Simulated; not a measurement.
# CrSe2K, PBE: a self-consistent calculation at fixed positions

Program: an electronic-structure code (development build), plane waves with its own PAW datasets. The cell is a crystal's, with a point defect. It was generated, and needn't be a real material.

## Input

Lengths are in Å, energies in eV and positions fractional. Keys for the starting density, mixing and convergence are left out.

```yaml
crystal:
  lattice:
    - [0.024082, 3.839022, 0.009813]
    - [3.312588, -1.898654, -0.002969]
    - [-1.098927, 1.893486, -7.400436]
  atoms:
    - { symbol: Cr, position: [0.777086, 0.729321, 0.185128] }
    - { symbol: Se, position: [0.221416, 0.280976, 0.816363] }
    - { symbol: Se, position: [0.494318, 0.003859, 0.017028] }
    - { symbol: K, position: [0.98337, 0.498259, 0.499377] }
kpoints:
  mp_grid: { grid: [5, 6, 3], shift: [0.0, 0.5, 0.0] }
magnetization:
  spin_polarized: false
scf:
  occupations: { method: fermi_dirac }
  lower_state_search: "off"
hamiltonian:
  pseudopotentials: { kind: paw }
  xc: pbe
basis:
  ecutwfc: 420
```

## Result

- Free energy: -15850.1524 eV per cell, -3962.5381 eV per atom (its zero depends on the PAW datasets)
- Energy extrapolated to zero smearing: -15849.9916 eV per cell
- Valence electrons: 55
- k-points at the start of the run: 45
- Spin: not polarised

Electrons near each atom are the smooth valence density's integral over a sphere (radii in Å: Cr 1.40, Se 1.40, K 1.40). The spheres may overlap, only waves up to 11 Å⁻¹ are summed, and the values aren't ionic charges.

| Atom | Electrons |
|---|---|
| Cr 1 | 13.08 |
| Se 2 | 14.99 |
| Se 3 | 15.09 |
| K 4 | 7.91 |

Long-wave Fourier components of the smooth valence density, as its integral over the cell times exp(-iG·r), in electrons:

| h k l | d, Å | Re | Im |
|---|---|---|---|
| 0 0 1 | 7.405 | 18.0 | 0.15 |
| 0 0 2 | 3.702 | 2.25 | -1.31 |
| 1 0 0 | 3.308 | -2.28 | -1.45 |
| 0 1 0 | 3.287 | 2.48 | -1.86 |
| 1 -1 1 | 3.269 | -4.44 | 2.75 |
| 1 0 1 | 3.196 | 3.97 | -0.05 |
| 0 1 -1 | 3.186 | -3.89 | 1.24 |
| 1 -1 0 | 3.172 | 3.32 | 0.02 |
| 1 0 -1 | 2.870 | -31.5 | -2.95 |
| 0 1 1 | 2.851 | 31.6 | -2.72 |
| 1 -1 2 | 2.836 | -32.2 | 1.31 |
| 1 0 2 | 2.665 | 5.94 | 3.39 |
| 0 1 -2 | 2.663 | -6.15 | 3.29 |
| 1 -1 -1 | 2.658 | 7.36 | -1.81 |

This state isn't known to be the ground state.
